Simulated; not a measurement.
# Cs2Sm2Mn2Se6, PBE: a self-consistent calculation at fixed positions

Program: an electronic-structure code (development build), plane waves with its own PAW datasets. The cell matches entry 4327363 of the Crystallography Open Database, at 1.033 times its volume per atom.

## Input

Lengths are in Å, energies in eV and positions fractional. Keys for the starting density, mixing and convergence are left out.

```yaml
crystal:
  lattice:
    - [4.308548, 0.0, 0.0]
    - [2.154274, -7.94369, 0.0]
    - [0.0, 0.0, -11.346309]
  atoms:
    - { symbol: Cs, position: [0.73992, 0.52016, 0.75] }
    - { symbol: Cs, position: [0.26008, 0.47984, 0.25] }
    - { symbol: Sm, position: [0.0, 0.0, 0.0] }
    - { symbol: Sm, position: [0.0, 0.0, 0.5] }
    - { symbol: Mn, position: [0.46059, 0.07882, 0.75] }
    - { symbol: Mn, position: [0.53941, 0.92118, 0.25] }
    - { symbol: Se, position: [0.37968, 0.24064, 0.94265] }
    - { symbol: Se, position: [0.62032, 0.75936, 0.44265] }
    - { symbol: Se, position: [0.62032, 0.75936, 0.05735] }
    - { symbol: Se, position: [0.37968, 0.24064, 0.55735] }
    - { symbol: Se, position: [0.05425, 0.8915, 0.75] }
    - { symbol: Se, position: [0.94575, 0.1085, 0.25] }
kpoints:
  mp_grid: { grid: [4, 3, 2], shift: [0.0, 0.0, 0.0] }
magnetization:
  spin_polarized: false
scf:
  occupations: { method: fermi_dirac }
  lower_state_search: "off"
hamiltonian:
  pseudopotentials: { kind: paw }
  xc: pbe
basis:
  ecutwfc: 420
```

## Result

- Free energy: -68445.5274 eV per cell, -5703.7939 eV per atom (its zero depends on the PAW datasets)
- Energy extrapolated to zero smearing: -68444.5909 eV per cell
- Valence electrons: 176
- k-points at the start of the run: 14
- Spin: not polarised

Electrons near each atom are the smooth valence density's integral over a sphere (radii in Å: Cs 1.40, Sm 1.40, Mn 1.40, Se 1.40). The spheres may overlap, only waves up to 11 Å⁻¹ are summed, and the values aren't ionic charges.

| Atom | Electrons |
|---|---|
| Cs 1 | 6.70 |
| Cs 2 | 6.70 |
| Sm 3 | 13.63 |
| Sm 4 | 13.63 |
| Mn 5 | 14.16 |
| Mn 6 | 14.16 |
| Se 7 | 15.01 |
| Se 8 | 15.01 |
| Se 9 | 15.01 |
| Se 10 | 15.01 |
| Se 11 | 15.02 |
| Se 12 | 15.02 |

Long-wave Fourier components of the smooth valence density, as its integral over the cell times exp(-iG·r), in electrons:

| h k l | d, Å | Re | Im |
|---|---|---|---|
| 0 1 0 | 7.944 | 65.5 | 0.00 |
| 0 1 1 | 6.507 | 13.5 | 0.00 |
| 0 1 -1 | 6.507 | -13.5 | 0.00 |
| 0 0 2 | 5.673 | 1.16 | 0.00 |
| 0 1 2 | 4.617 | -6.28 | 0.00 |
| 0 1 -2 | 4.617 | -6.28 | 0.00 |
| 1 0 0 | 4.158 | -15.3 | 0.00 |
| 1 1 0 | 4.158 | -15.3 | 0.00 |
| 0 2 0 | 3.972 | -1.63 | 0.00 |
| 1 0 1 | 3.904 | 17.3 | 0.00 |
| 1 0 -1 | 3.904 | -17.3 | 0.00 |
| 1 1 1 | 3.904 | -17.3 | 0.00 |
| 1 1 -1 | 3.904 | 17.3 | 0.00 |
| 0 2 1 | 3.749 | -0.62 | 0.00 |

This state isn't known to be the ground state.
